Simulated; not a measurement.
# Ir2Se4W2O2, a composed functional: a self-consistent calculation at fixed positions

Program: an electronic-structure code (development build), plane waves with its own PAW datasets. The cell is a known structure type with other elements put in, at an estimated volume. It was generated, and needn't be a real material.

## Input

Lengths are in Å, energies in eV and positions fractional. Keys for the starting density, mixing and convergence are left out.

```yaml
crystal:
  lattice:
    - [0.0, 3.727165, 0.0]
    - [5.61703, -1.863583, 0.0]
    - [0.027078, 0.0, -8.092055]
  atoms:
    - { symbol: Ir, position: [0.23032, 0.46064, 0.80207] }
    - { symbol: Ir, position: [0.76968, 0.53936, 0.19793] }
    - { symbol: Se, position: [0.95307, 0.90614, 0.80056] }
    - { symbol: Se, position: [0.04693, 0.09386, 0.19944] }
    - { symbol: Se, position: [0.64068, 0.28136, 0.53517] }
    - { symbol: Se, position: [0.35932, 0.71864, 0.46483] }
    - { symbol: W, position: [0.5, 0.0, 0.0] }
    - { symbol: W, position: [0.0, 0.0, 0.5] }
    - { symbol: O, position: [0.6629, 0.3258, 0.9418] }
    - { symbol: O, position: [0.3371, 0.6742, 0.0582] }
kpoints:
  mp_grid: { grid: [5, 3, 3], shift: [0.5, 0.5, 0.0] }
magnetization:
  spin_polarized: false
scf:
  occupations: { method: fermi_dirac }
  lower_state_search: "off"
hamiltonian:
  pseudopotentials: { kind: paw }
  xc:
    exchange: { pbe: { weight: 1.0, kappa: 0.899, mu: 0.1407 } }
    correlation: pbe
basis:
  ecutwfc: 420
```

## Result

- Free energy: -66989.4573 eV per cell, -6698.9457 eV per atom (its zero depends on the PAW datasets)
- Energy extrapolated to zero smearing: -66989.2455 eV per cell
- Valence electrons: 138
- k-points at the start of the run: 23
- Spin: not polarised

Electrons near each atom are the smooth valence density's integral over a sphere (radii in Å: Ir 1.40, Se 1.40, W 1.40, O 0.95). The spheres may overlap, only waves up to 11 Å⁻¹ are summed, and the values aren't ionic charges.

| Atom | Electrons |
|---|---|
| Ir 1 | 15.48 |
| Ir 2 | 15.48 |
| Se 3 | 15.22 |
| Se 4 | 15.22 |
| Se 5 | 15.13 |
| Se 6 | 15.13 |
| W 7 | 13.02 |
| W 8 | 12.68 |
| O 9 | 5.63 |
| O 10 | 5.63 |

Long-wave Fourier components of the smooth valence density, as its integral over the cell times exp(-iG·r), in electrons:

| h k l | d, Å | Re | Im |
|---|---|---|---|
| 0 0 1 | 8.092 | 0.81 | 0.00 |
| 0 1 0 | 5.617 | 7.68 | 0.00 |
| 0 1 1 | 4.622 | 0.29 | 0.00 |
| 0 1 -1 | 4.607 | -1.97 | 0.00 |
| 0 0 2 | 4.046 | 9.22 | 0.00 |
| 1 0 0 | 3.538 | 5.61 | 0.00 |
| 1 -1 0 | 3.538 | 5.61 | 0.00 |
| 0 1 2 | 3.288 | 1.66 | 0.00 |
| 0 1 -2 | 3.278 | 18.5 | 0.00 |
| 1 0 1 | 3.243 | 8.59 | 0.00 |
| 1 -1 -1 | 3.243 | 8.58 | 0.00 |
| 1 0 -1 | 3.240 | -5.63 | 0.00 |
| 1 -1 1 | 3.240 | -5.63 | 0.00 |
| 0 2 0 | 2.808 | 13.8 | 0.00 |

This state isn't known to be the ground state.
